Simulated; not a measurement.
# ScRh, PBE: a self-consistent calculation at fixed positions

Program: an electronic-structure code (development build), plane waves with its own PAW datasets. The cell is a known structure type with other elements put in, at an estimated volume. It was generated, and needn't be a real material.

## Input

Lengths are in Å, energies in eV and positions fractional. Keys for the starting density, mixing and convergence are left out.

```yaml
crystal:
  lattice:
    - [3.131824, 0.0, 0.0]
    - [0.0, 3.131824, 0.0]
    - [0.0, 0.0, 2.643691]
  atoms:
    - { symbol: Sc, position: [0.5, 0.5, 0.5] }
    - { symbol: Rh, position: [0.0, 0.0, 0.0] }
kpoints:
  mp_grid: { grid: [6, 6, 7], shift: [0.5, 0.5, 0.5] }
magnetization:
  spin_polarized: false
scf:
  occupations: { method: fermi_dirac }
  lower_state_search: "off"
hamiltonian:
  pseudopotentials: { kind: paw }
  xc: pbe
basis:
  ecutwfc: 420
```

## Result

- Free energy: -8539.1703 eV per cell, -4269.5851 eV per atom (its zero depends on the PAW datasets)
- Energy extrapolated to zero smearing: -8539.1572 eV per cell
- Valence electrons: 28
- k-points at the start of the run: 24
- Spin: not polarised

Electrons near each atom are the smooth valence density's integral over a sphere (radii in Å: Sc 1.40, Rh 1.40). The spheres may overlap, only waves up to 11 Å⁻¹ are summed, and the values aren't ionic charges.

| Atom | Electrons |
|---|---|
| Sc 1 | 10.47 |
| Rh 2 | 16.85 |

Long-wave Fourier components of the smooth valence density, as the integral over the cell of the density times exp(-iG·r), in electrons:

| h k l | d, Å | Re | Im |
|---|---|---|---|
| 0 1 0 | 3.132 | 4.51 | 0.00 |
| 1 0 0 | 3.132 | 4.51 | 0.00 |
| 0 0 1 | 2.644 | 3.83 | 0.00 |
| 1 1 0 | 2.215 | 12.4 | 0.00 |
| 1 -1 0 | 2.215 | 12.4 | 0.00 |
| 0 1 1 | 2.020 | 10.9 | 0.00 |
| 0 1 -1 | 2.020 | 10.9 | 0.00 |
| 1 0 1 | 2.020 | 10.9 | 0.00 |
| 1 0 -1 | 2.020 | 10.9 | 0.00 |
| 1 1 1 | 1.698 | 1.80 | 0.00 |
| 1 1 -1 | 1.698 | 1.80 | 0.00 |
| 1 -1 1 | 1.698 | 1.80 | 0.00 |
| 1 -1 -1 | 1.698 | 1.80 | 0.00 |
| 0 2 0 | 1.566 | 6.78 | 0.00 |

This state isn't known to be the ground state.
